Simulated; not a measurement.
# As2Sb2C8, r2SCAN: a self-consistent calculation at fixed positions

Program: an electronic-structure code (development build), plane waves with its own PAW datasets. The cell is a known structure type with other elements put in, at an estimated volume. It was generated, and needn't be a real material.

## Input

Lengths are in Å, energies in eV and positions fractional. Keys for the starting density, mixing and convergence are left out.

```yaml
crystal:
  lattice:
    - [4.805255, 0.0, 0.0]
    - [0.0, 6.941258, 0.0]
    - [-0.329381, 0.0, 5.309255]
  atoms:
    - { symbol: As, position: [0.7172, 0.25, 0.1101] }
    - { symbol: As, position: [0.2828, 0.75, 0.8899] }
    - { symbol: Sb, position: [0.2067, 0.25, 0.6782] }
    - { symbol: Sb, position: [0.7933, 0.75, 0.3218] }
    - { symbol: C, position: [0.8348, 0.25, 0.819] }
    - { symbol: C, position: [0.1652, 0.75, 0.181] }
    - { symbol: C, position: [0.3699, 0.25, 0.0375] }
    - { symbol: C, position: [0.6301, 0.75, 0.9625] }
    - { symbol: C, position: [0.8069, 0.0625, 0.2847] }
    - { symbol: C, position: [0.1931, 0.5625, 0.7153] }
    - { symbol: C, position: [0.1931, 0.9375, 0.7153] }
    - { symbol: C, position: [0.8069, 0.4375, 0.2847] }
kpoints:
  mp_grid: { grid: [4, 3, 4], shift: [0.0, 0.0, 0.0] }
magnetization:
  spin_polarized: false
scf:
  occupations: { method: gaussian, width: 0.0302 }
  lower_state_search: "off"
hamiltonian:
  pseudopotentials: { kind: paw }
  xc: r2scan
basis:
  ecutwfc: 500
```

## Result

- Free energy: -24698.2839 eV per cell, -2058.1903 eV per atom (its zero depends on the PAW datasets)
- Energy extrapolated to zero smearing: -24698.2810 eV per cell
- Valence electrons: 92
- k-points at the start of the run: 20
- Spin: not polarised

Electrons near each atom are the smooth valence density's integral over a sphere (radii in Å: As 1.40, Sb 1.40, C 1.06). The spheres may overlap, only waves up to 11 Å⁻¹ are summed, and the values aren't ionic charges.

| Atom | Electrons |
|---|---|
| As 1 | 16.74 |
| As 2 | 16.74 |
| Sb 3 | 13.50 |
| Sb 4 | 13.50 |
| C 5 | 3.94 |
| C 6 | 3.94 |
| C 7 | 3.90 |
| C 8 | 3.90 |
| C 9 | 3.87 |
| C 10 | 3.87 |
| C 11 | 3.87 |
| C 12 | 3.87 |

Long-wave Fourier components of the smooth valence density, as its integral over the cell times exp(-iG·r), in electrons:

| h k l | d, Å | Re | Im |
|---|---|---|---|
| 0 0 1 | 5.309 | 15.6 | 0.00 |
| 1 0 0 | 4.796 | 4.67 | 0.00 |
| 0 1 1 | 4.217 | 4.21 | 0.00 |
| 0 1 -1 | 4.217 | -4.21 | 0.00 |
| 1 1 0 | 3.946 | 7.04 | 0.00 |
| 1 -1 0 | 3.946 | -7.04 | 0.00 |
| 1 0 -1 | 3.674 | -45.5 | 0.00 |
| 0 2 0 | 3.471 | -44.2 | 0.00 |
| 1 0 1 | 3.454 | 26.1 | 0.00 |
| 1 1 -1 | 3.247 | 12.0 | 0.00 |
| 1 -1 -1 | 3.247 | -12.0 | 0.00 |
| 1 1 1 | 3.092 | 29.1 | 0.00 |
| 1 -1 1 | 3.092 | -29.1 | 0.00 |
| 0 2 1 | 2.905 | -15.4 | 0.00 |

This state isn't known to be the ground state.
